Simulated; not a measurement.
# Ba3As4Sr4, r2SCAN: a self-consistent calculation at fixed positions

Program: an electronic-structure code (development build), plane waves with its own PAW datasets. The cell is a known structure type with other elements put in, at an estimated volume. It was generated, and needn't be a real material.

## Input

Lengths are in Å, energies in eV and positions fractional. Keys for the starting density, mixing and convergence are left out.

```yaml
crystal:
  lattice:
    - [0.0, 7.959751, 0.0]
    - [5.218916, 0.0, 0.0]
    - [2.609458, 3.979875, -8.678775]
  atoms:
    - { symbol: Ba, position: [0.0, 0.0, 0.0] }
    - { symbol: Ba, position: [0.6315, 0.1315, 0.737] }
    - { symbol: Ba, position: [0.3685, 0.8685, 0.263] }
    - { symbol: As, position: [0.67334, 0.5, 0.0] }
    - { symbol: As, position: [0.32666, 0.5, 0.0] }
    - { symbol: As, position: [0.21219, 0.21219, 0.57562] }
    - { symbol: As, position: [0.78781, 0.78781, 0.42438] }
    - { symbol: Sr, position: [0.6221, 0.3211, 0.3578] }
    - { symbol: Sr, position: [0.0201, 0.3211, 0.3578] }
    - { symbol: Sr, position: [0.3779, 0.6789, 0.6422] }
    - { symbol: Sr, position: [0.9799, 0.6789, 0.6422] }
kpoints:
  mp_grid: { grid: [3, 4, 2], shift: [0.0, 0.0, 0.0] }
magnetization:
  spin_polarized: false
scf:
  occupations: { method: fermi_dirac }
  lower_state_search: "off"
hamiltonian:
  pseudopotentials: { kind: paw }
  xc: r2scan
basis:
  ecutwfc: 500
```

## Result

- Free energy: -51580.6180 eV per cell, -4689.1471 eV per atom (its zero depends on the PAW datasets)
- Energy extrapolated to zero smearing: -51580.4570 eV per cell
- Valence electrons: 130
- k-points at the start of the run: 14
- Spin: not polarised

Electrons near each atom are the smooth valence density's integral over a sphere (radii in Å: Ba 1.40, As 1.40, Sr 1.40). The spheres may overlap, only waves up to 11 Å⁻¹ are summed, and the values aren't ionic charges.

| Atom | Electrons |
|---|---|
| Ba 1 | 7.32 |
| Ba 2 | 7.40 |
| Ba 3 | 7.40 |
| As 4 | 13.90 |
| As 5 | 13.90 |
| As 6 | 14.16 |
| As 7 | 14.16 |
| Sr 8 | 8.15 |
| Sr 9 | 8.15 |
| Sr 10 | 8.15 |
| Sr 11 | 8.15 |

Long-wave Fourier components of the smooth valence density, as its integral over the cell times exp(-iG·r), in electrons:

| h k l | d, Å | Re | Im |
|---|---|---|---|
| 0 0 1 | 8.679 | -11.8 | 0.00 |
| 1 0 0 | 7.235 | -4.58 | 0.00 |
| 1 0 1 | 7.235 | -4.58 | 0.00 |
| 0 1 0 | 4.998 | -17.1 | 0.00 |
| 0 1 1 | 4.998 | -17.1 | 0.00 |
| 1 0 2 | 4.680 | -21.1 | 0.00 |
| 1 0 -1 | 4.680 | -21.1 | 0.00 |
| 1 1 1 | 4.364 | 22.2 | 0.00 |
| 1 -1 0 | 4.364 | 22.2 | 0.00 |
| 0 0 2 | 4.339 | 28.2 | 0.00 |
| 2 0 1 | 3.980 | 6.05 | 0.00 |
| 1 1 0 | 3.899 | 0.32 | 0.00 |
| 1 1 2 | 3.899 | 0.32 | 0.00 |
| 1 -1 1 | 3.899 | 0.32 | 0.00 |

This state isn't known to be the ground state.
